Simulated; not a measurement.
# Na2Se4As2K4, r2SCAN: a self-consistent calculation at fixed positions

Program: an electronic-structure code (development build), plane waves with its own PAW datasets. The cell is a known structure type with other elements put in, at an estimated volume, with no exact symmetry. It was generated, and needn't be a real material.

## Input

Lengths are in Å, energies in eV and positions fractional. Keys for the starting density, mixing and convergence are left out.

```yaml
crystal:
  lattice:
    - [-0.0638111, -0.25383597, 7.00870993]
    - [6.65174055, 0.09788225, -0.06369823]
    - [3.46827955, 7.97740066, -3.82226525]
  atoms:
    - { symbol: Na, position: [0.221504, 0.018518, 0.953189] }
    - { symbol: Na, position: [0.75267, 0.957486, 0.012038] }
    - { symbol: Se, position: [0.601652, 0.613989, 0.218198] }
    - { symbol: Se, position: [0.33071, 0.391807, 0.755717] }
    - { symbol: Se, position: [0.905904, 0.835957, 0.808557] }
    - { symbol: Se, position: [0.058508, 0.20729, 0.188547] }
    - { symbol: As, position: [0.71122, 0.5347, 0.975236] }
    - { symbol: As, position: [0.215664, 0.479249, 0.008495] }
    - { symbol: K, position: [0.834129, 0.409109, 0.663655] }
    - { symbol: K, position: [0.19078, 0.600841, 0.354037] }
    - { symbol: K, position: [0.687562, 0.071184, 0.308216] }
    - { symbol: K, position: [0.335857, 0.913804, 0.643247] }
kpoints:
  mp_grid: { grid: [3, 3, 3], shift: [0.0, 0.5, 0.0] }
magnetization:
  spin_polarized: false
scf:
  occupations: { method: gaussian, width: 0.0245 }
  lower_state_search: "off"
hamiltonian:
  pseudopotentials: { kind: paw }
  xc: r2scan
basis:
  ecutwfc: 500
```

## Result

- Free energy: -40795.0353 eV per cell, -3399.5863 eV per atom (its zero depends on the PAW datasets)
- Energy extrapolated to zero smearing: -40795.0340 eV per cell
- Valence electrons: 148
- k-points at the start of the run: 14
- Spin: not polarised

Electrons near each atom are the smooth valence density's integral over a sphere (radii in Å: Na 1.40, Se 1.40, As 1.40, K 1.40). The spheres may overlap, only waves up to 11 Å⁻¹ are summed, and the values aren't ionic charges.

| Atom | Electrons |
|---|---|
| Na 1 | 8.34 |
| Na 2 | 8.27 |
| Se 3 | 14.91 |
| Se 4 | 14.95 |
| Se 5 | 15.00 |
| Se 6 | 14.98 |
| As 7 | 13.75 |
| As 8 | 13.80 |
| K 9 | 7.84 |
| K 10 | 7.84 |
| K 11 | 7.82 |
| K 12 | 7.84 |

Long-wave Fourier components of the smooth valence density, as its integral over the cell times exp(-iG·r), in electrons:

| h k l | d, Å | Re | Im |
|---|---|---|---|
| 0 0 1 | 7.784 | 42.1 | 2.96 |
| 1 0 -1 | 6.560 | -1.73 | 1.32 |
| 1 0 0 | 6.214 | 7.81 | -1.18 |
| 0 1 1 | 6.177 | -13.8 | 2.72 |
| 0 1 0 | 6.054 | -20.8 | 2.17 |
| 1 -1 -1 | 4.861 | 2.83 | -0.26 |
| 1 1 0 | 4.778 | -4.54 | -1.04 |
| 1 0 -2 | 4.320 | 3.46 | -4.22 |
| 1 -1 -2 | 4.260 | -30.8 | -11.6 |
| 0 1 2 | 4.147 | -13.5 | 9.21 |
| 1 1 -1 | 4.127 | 16.4 | 3.69 |
| 0 1 -1 | 4.037 | -2.29 | -0.05 |
| 1 0 1 | 4.030 | 15.4 | 7.37 |
| 1 1 1 | 4.020 | -29.3 | -6.71 |

This state isn't known to be the ground state.
